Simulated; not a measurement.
# As4Pa2, PBE: a self-consistent calculation at fixed positions

Program: an electronic-structure code (development build), plane waves with its own PAW datasets. The cell is strained, with displaced atoms. It was generated, and needn't be a real material.

## Input

Lengths are in Å, energies in eV and positions fractional. Keys for the starting density, mixing and convergence are left out.

```yaml
crystal:
  lattice:
    - [4.016986, 0.025356, 0.065285]
    - [0.025356, 4.026701, 0.022198]
    - [0.133712, 0.045464, 8.455482]
  atoms:
    - { symbol: As, position: [0.091587, 0.517936, 0.340474] }
    - { symbol: As, position: [0.544732, 0.94574, 0.647065] }
    - { symbol: As, position: [0.01787, 0.0231, 0.983063] }
    - { symbol: As, position: [0.528774, 0.484361, 0.998133] }
    - { symbol: Pa, position: [0.019211, 0.454078, 0.760261] }
    - { symbol: Pa, position: [0.53612, 0.979554, 0.277348] }
kpoints:
  mp_grid: { grid: [5, 5, 2], shift: [0.0, 0.0, 0.0] }
magnetization:
  spin_polarized: false
scf:
  occupations: { method: fermi_dirac }
  lower_state_search: "off"
hamiltonian:
  pseudopotentials: { kind: paw }
  xc: pbe
basis:
  ecutwfc: 420
```

## Result

- Free energy: -46724.2904 eV per cell, -7787.3817 eV per atom (its zero depends on the PAW datasets)
- Energy extrapolated to zero smearing: -46724.2195 eV per cell
- Valence electrons: 86
- k-points at the start of the run: 26
- Spin: not polarised

Electrons near each atom are the smooth valence density's integral over a sphere (radii in Å: As 1.40, Pa 1.40). The spheres may overlap, only waves up to 11 Å⁻¹ are summed, and the values aren't ionic charges.

| Atom | Electrons |
|---|---|
| As 1 | 14.27 |
| As 2 | 14.13 |
| As 3 | 14.27 |
| As 4 | 14.19 |
| Pa 5 | 9.82 |
| Pa 6 | 9.71 |

Long-wave Fourier components of the smooth valence density, as its integral over the cell times exp(-iG·r), in electrons:

| h k l | d, Å | Re | Im |
|---|---|---|---|
| 0 0 1 | 8.452 | 10.8 | 1.19 |
| 0 0 2 | 4.226 | 0.86 | 5.73 |
| 0 1 0 | 4.026 | -0.47 | 1.34 |
| 1 0 0 | 4.015 | -1.16 | -1.64 |
| 1 0 1 | 3.672 | -2.47 | -1.36 |
| 0 1 1 | 3.650 | -1.14 | 0.90 |
| 0 1 -1 | 3.620 | -2.84 | -12.9 |
| 1 0 -1 | 3.583 | 8.45 | 5.41 |
| 1 0 2 | 2.958 | 6.29 | 19.8 |
| 0 1 2 | 2.931 | 3.90 | -18.4 |
| 0 1 -2 | 2.900 | -1.15 | 12.2 |
| 1 0 -2 | 2.865 | -8.69 | -15.7 |
| 1 1 0 | 2.861 | -6.44 | 1.98 |
| 1 -1 0 | 2.826 | -5.16 | 10.7 |

This state isn't known to be the ground state.
